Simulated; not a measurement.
# Zr10In10, a composed functional: a self-consistent calculation at fixed positions

Program: an electronic-structure code (development build), plane waves with its own PAW datasets. The cell is a slab in vacuum. It was generated, and needn't be a real material.

## Input

Lengths are in Å, energies in eV and positions fractional. Keys for the starting density, mixing and convergence are left out.

```yaml
crystal:
  lattice:
    - [4.194605, 0.0, 0.0]
    - [2.111549, 3.645171, 0.0]
    - [0.0, 0.0, 49.50932278]
  atoms:
    - { symbol: Zr, position: [0.085807, 0.088983, 0.17168484] }
    - { symbol: Zr, position: [0.419386, 0.415137, 0.24106016] }
    - { symbol: Zr, position: [0.748083, 0.730137, 0.31071769] }
    - { symbol: Zr, position: [0.088077, 0.081005, 0.37872449] }
    - { symbol: Zr, position: [0.42152, 0.425329, 0.44847221] }
    - { symbol: Zr, position: [0.748152, 0.74202, 0.51739497] }
    - { symbol: Zr, position: [0.076059, 0.09707, 0.58664337] }
    - { symbol: Zr, position: [0.412939, 0.428893, 0.65519708] }
    - { symbol: Zr, position: [0.765445, 0.738353, 0.72344101] }
    - { symbol: Zr, position: [0.095847, 0.080535, 0.79333568] }
    - { symbol: In, position: [0.745891, 0.742677, 0.20654575] }
    - { symbol: In, position: [0.08515, 0.084208, 0.27412922] }
    - { symbol: In, position: [0.423791, 0.409357, 0.34567714] }
    - { symbol: In, position: [0.760668, 0.748576, 0.41363551] }
    - { symbol: In, position: [0.087279, 0.082241, 0.48328052] }
    - { symbol: In, position: [0.415933, 0.441339, 0.55106438] }
    - { symbol: In, position: [0.75917, 0.740546, 0.62154103] }
    - { symbol: In, position: [0.096217, 0.085547, 0.68983339] }
    - { symbol: In, position: [0.428531, 0.425517, 0.76001696] }
    - { symbol: In, position: [0.758153, 0.746561, 0.82831516] }
kpoints:
  mp_grid: { grid: [5, 5, 1], shift: [0.5, 0.0, 0.0] }
magnetization:
  spin_polarized: false
scf:
  occupations: { method: fermi_dirac }
  lower_state_search: "off"
hamiltonian:
  pseudopotentials: { kind: paw }
  xc: { exchange: r2scan, correlation: pbe }
efield:
  axis: 3
  dipole_correction: true
basis:
  ecutwfc: 500
```

## Result

- Free energy: -98054.3719 eV per cell, -4902.7186 eV per atom (its zero depends on the PAW datasets)
- Energy extrapolated to zero smearing: -98054.0534 eV per cell
- Valence electrons: 250
- k-points at the start of the run: 13
- Spin: not polarised

Electrons near each atom are the smooth valence density's integral over a sphere (radii in Å: Zr 1.40, In 1.40). The spheres may overlap, only waves up to 11 Å⁻¹ are summed, and the values aren't ionic charges.

| Atom | Electrons |
|---|---|
| Zr 1 | 9.69 |
| Zr 2 | 9.85 |
| Zr 3 | 9.80 |
| Zr 4 | 9.85 |
| Zr 5 | 9.83 |
| Zr 6 | 9.86 |
| Zr 7 | 9.81 |
| Zr 8 | 9.85 |
| Zr 9 | 9.81 |
| Zr 10 | 9.88 |
| In 11 | 11.68 |
| In 12 | 11.67 |
| In 13 | 11.70 |
| In 14 | 11.66 |
| In 15 | 11.68 |
| In 16 | 11.68 |
| In 17 | 11.69 |
| In 18 | 11.70 |
| In 19 | 11.67 |
| In 20 | 11.37 |

Long-wave Fourier components of the smooth valence density, as its integral over the cell times exp(-iG·r), in electrons:

| h k l | d, Å | Re | Im |
|---|---|---|---|
| 0 0 1 | 49.509 | -95.0 | 0.49 |
| 0 0 2 | 24.755 | -53.3 | 0.35 |
| 0 0 3 | 16.503 | -8.77 | 0.16 |
| 0 0 4 | 12.377 | 19.1 | 0.08 |
| 0 0 5 | 9.902 | 22.7 | -1.16 |
| 0 0 6 | 8.252 | 9.02 | -1.29 |
| 0 0 7 | 7.073 | -10.2 | 2.30 |
| 0 0 8 | 6.189 | -12.1 | 0.57 |
| 0 0 9 | 5.501 | -7.19 | -0.48 |
| 0 0 10 | 4.951 | 2.16 | -0.03 |
| 0 0 11 | 4.501 | 9.80 | 0.45 |
| 0 0 12 | 4.126 | 6.45 | -4.62 |
| 0 0 13 | 3.808 | 0.09 | -1.30 |
| 0 1 0 | 3.645 | 1.56 | 6.55 |

This state isn't known to be the ground state.
